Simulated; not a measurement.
# CuKNa2Cl2, PBE0: a self-consistent calculation at fixed positions

Program: an electronic-structure code (development build), plane waves with its own PAW datasets. The cell is a known structure type with other elements put in, at an estimated volume. It was generated, and needn't be a real material.

## Input

Lengths are in Å, energies in eV and positions fractional. Keys for the starting density, mixing and convergence are left out.

```yaml
crystal:
  lattice:
    - [0.0, 4.80791659, 0.0]
    - [4.80791659, 0.0, 0.0]
    - [2.40395829, 2.40395829, -6.0507302]
  atoms:
    - { symbol: Cu, position: [0.0, 0.0, 0.0], spin: 0.7 }
    - { symbol: K, position: [0.581, 0.581, 0.838] }
    - { symbol: Na, position: [0.266, 0.766, 0.468] }
    - { symbol: Na, position: [0.766, 0.266, 0.468] }
    - { symbol: Cl, position: [0.833, 0.833, 0.334] }
    - { symbol: Cl, position: [0.159, 0.159, 0.682] }
  symmetry: { detect: false, time_reversal: true }
kpoints:
  mp_grid: { grid: [2, 2, 2], shift: [0, 0, 0] }
magnetization:
  spin_polarized: true
scf:
  occupations: { method: gaussian, width: 0.0726 }
hamiltonian:
  pseudopotentials: { kind: paw }
  xc: pbe0
basis:
  ecutwfc: 420
```

## Result

The hybrid ran on the mesh above. Its free energy and density were then corrected to a 4×4×3 mesh, by adding the change that a PBE run showed between the two meshes.

- Free energy: -13299.2849 eV per cell, -2216.5475 eV per atom (its zero depends on the PAW datasets)
- Valence electrons: 60
- k-points at the start of the run: 8
- Spin: collinear
- Total spin moment of the cell: about -0.1 μB

Electrons near each atom are the smooth valence density's integral over a sphere (radii in Å: Cu 1.40, K 1.40, Na 1.40, Cl 1.28). The spheres may overlap, only waves up to 11 Å⁻¹ are summed, and the values aren't ionic charges. The spin moments are the program's own, from other spheres that don't overlap.

| Atom | Electrons | Spin moment, μB |
|---|---|---|
| Cu 1 | 19.20 | 0.01 |
| K 2 | 7.87 | -0.01 |
| Na 3 | 8.40 | 0.00 |
| Na 4 | 8.40 | 0.00 |
| Cl 5 | 6.51 | 0.00 |
| Cl 6 | 6.58 | 0.00 |

Long-wave Fourier components of the smooth valence density, as its integral over the cell times exp(-iG·r), in electrons:

| h k l | d, Å | Re | Im |
|---|---|---|---|
| 0 0 1 | 6.051 | 0.54 | 3.26 |
| 0 1 0 | 4.468 | 16.1 | 3.31 |
| 1 0 0 | 4.468 | 16.3 | 3.33 |
| 0 1 1 | 4.468 | 16.1 | -3.31 |
| 1 0 1 | 4.468 | 16.3 | -3.33 |
| 1 1 1 | 3.400 | 15.1 | 0.00 |
| 1 -1 0 | 3.400 | 15.1 | 0.00 |
| 0 1 -1 | 3.090 | 7.18 | 4.49 |
| 1 0 -1 | 3.090 | 7.27 | 4.52 |
| 0 1 2 | 3.090 | 7.18 | -4.49 |
| 1 0 2 | 3.090 | 7.27 | -4.52 |
| 0 0 2 | 3.025 | 20.8 | 10.1 |
| 1 1 0 | 2.964 | 26.7 | -7.06 |
| 1 -1 1 | 2.964 | 26.7 | 7.06 |

This state isn't known to be the ground state.
